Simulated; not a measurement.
# ThSe, PBE: a self-consistent calculation at fixed positions

Program: an electronic-structure code (development build), plane waves with its own PAW datasets. The cell is a known structure type with other elements put in, then strained and with its atoms displaced. It was generated, and needn't be a real material.

## Input

Lengths are in Å, energies in eV and positions fractional. Keys for the starting density, mixing and convergence are left out.

```yaml
crystal:
  lattice:
    - [0.033221, 3.223265, 3.277071]
    - [3.236334, 0.078843, 3.231449]
    - [3.244887, 3.186196, 0.07029]
  atoms:
    - { symbol: Th, position: [0.521575, 0.487141, 0.513237] }
    - { symbol: Se, position: [0.036855, 0.023022, 0.98533] }
kpoints:
  mp_grid: { grid: [5, 5, 5], shift: [0.5, 0.5, 0.5] }
magnetization:
  spin_polarized: false
scf:
  occupations: { method: fermi_dirac }
  lower_state_search: "off"
hamiltonian:
  pseudopotentials: { kind: paw }
  xc: pbe
basis:
  ecutwfc: 420
```

## Result

- Free energy: -18705.1528 eV per cell, -9352.5764 eV per atom (its zero depends on the PAW datasets)
- Energy extrapolated to zero smearing: -18705.1155 eV per cell
- Valence electrons: 28
- k-points at the start of the run: 63
- Spin: not polarised

Electrons near each atom are the smooth valence density's integral over a sphere (radii in Å: Th 1.40, Se 1.40). The spheres may overlap, only waves up to 11 Å⁻¹ are summed, and the values aren't ionic charges.

| Atom | Electrons |
|---|---|
| Th 1 | 8.45 |
| Se 2 | 15.02 |

Long-wave Fourier components of the smooth valence density, as the integral over the cell of the density times exp(-iG·r), in electrons:

| h k l | d, Å | Re | Im |
|---|---|---|---|
| 1 1 1 | 3.768 | 6.37 | -2.72 |
| 1 0 0 | 3.717 | 6.57 | -2.10 |
| 0 0 1 | 3.659 | 6.85 | 1.59 |
| 0 1 0 | 3.646 | 6.79 | -2.21 |
| 0 1 1 | 3.224 | 15.6 | -0.60 |
| 1 1 0 | 3.217 | 14.8 | -4.38 |
| 1 0 1 | 3.164 | 15.1 | -2.46 |
| 2 1 1 | 2.298 | 9.56 | -4.90 |
| 1 2 1 | 2.286 | 9.93 | -3.78 |
| 1 1 2 | 2.273 | 10.4 | -2.09 |
| 1 0 -1 | 2.269 | 10.2 | -2.89 |
| 1 -1 0 | 2.244 | 10.4 | -1.14 |
| 0 1 -1 | 2.216 | 10.0 | -1.74 |
| 2 2 1 | 1.964 | 5.00 | -4.43 |

This state isn't known to be the ground state.
